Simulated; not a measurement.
# ReO6MgLi2, PBE: a self-consistent calculation at fixed positions

Program: an electronic-structure code (development build), plane waves with its own PAW datasets. The cell is a known structure type with other elements put in, at an estimated volume. It was generated, and needn't be a real material.

## Input

Lengths are in Å, energies in eV and positions fractional. Keys for the starting density, mixing and convergence are left out.

```yaml
crystal:
  lattice:
    - [0.0, 5.029227, 0.0]
    - [5.029227, 0.0, 0.0]
    - [2.514613, 2.514613, -3.576466]
  atoms:
    - { symbol: Re, position: [0.0, 0.0, 0.0] }
    - { symbol: O, position: [0.2466, 0.2466, 0.0] }
    - { symbol: O, position: [0.2466, 0.7534, 0.0] }
    - { symbol: O, position: [0.7534, 0.7534, 0.0] }
    - { symbol: O, position: [0.7534, 0.2466, 0.0] }
    - { symbol: Mg, position: [0.5, 0.5, 0.0] }
    - { symbol: O, position: [0.2471, 0.2471, 0.5058] }
    - { symbol: O, position: [0.7529, 0.7529, 0.4942] }
    - { symbol: Li, position: [0.75, 0.25, 0.5] }
    - { symbol: Li, position: [0.25, 0.75, 0.5] }
kpoints:
  mp_grid: { grid: [5, 5, 5], shift: [0.0, 0.0, 0.0] }
magnetization:
  spin_polarized: false
scf:
  occupations: { method: fermi_dirac, width: 0.0742 }
  lower_state_search: "off"
hamiltonian:
  pseudopotentials: { kind: paw }
  xc: pbe
basis:
  ecutwfc: 420
```

## Result

- Free energy: -16604.4488 eV per cell, -1660.4449 eV per atom (its zero depends on the PAW datasets)
- Energy extrapolated to zero smearing: -16604.4124 eV per cell
- Valence electrons: 67
- k-points at the start of the run: 18
- Spin: not polarised

Electrons near each atom are the smooth valence density's integral over a sphere (radii in Å: Re 1.40, O 0.95, Mg 1.40, Li 1.40). The spheres may overlap, only waves up to 11 Å⁻¹ are summed, and the values aren't ionic charges.

| Atom | Electrons |
|---|---|
| Re 1 | 16.88 |
| O 2 | 5.91 |
| O 3 | 5.91 |
| O 4 | 5.91 |
| O 5 | 5.91 |
| Mg 6 | 12.40 |
| O 7 | 5.89 |
| O 8 | 5.89 |
| Li 9 | 2.53 |
| Li 10 | 2.53 |

Long-wave Fourier components of the smooth valence density, as its integral over the cell times exp(-iG·r), in electrons:

| h k l | d, Å | Re | Im |
|---|---|---|---|
| 0 1 1 | 4.114 | 2.81 | 0.00 |
| 1 0 1 | 4.114 | 2.81 | 0.00 |
| 0 1 0 | 4.114 | 2.81 | 0.00 |
| 1 0 0 | 4.114 | 2.81 | 0.00 |
| 0 0 1 | 3.576 | 23.0 | 0.00 |
| 1 1 1 | 3.556 | 22.9 | 0.00 |
| 1 -1 0 | 3.556 | 22.9 | 0.00 |
| 1 1 2 | 2.522 | 8.52 | 0.00 |
| 1 1 0 | 2.522 | 8.52 | 0.00 |
| 1 -1 1 | 2.522 | 8.52 | 0.00 |
| 1 -1 -1 | 2.522 | 8.52 | 0.00 |
| 0 2 1 | 2.515 | 8.50 | 0.00 |
| 2 0 1 | 2.515 | 8.50 | 0.00 |
| 0 1 2 | 2.155 | -0.97 | 0.00 |

This state isn't known to be the ground state.
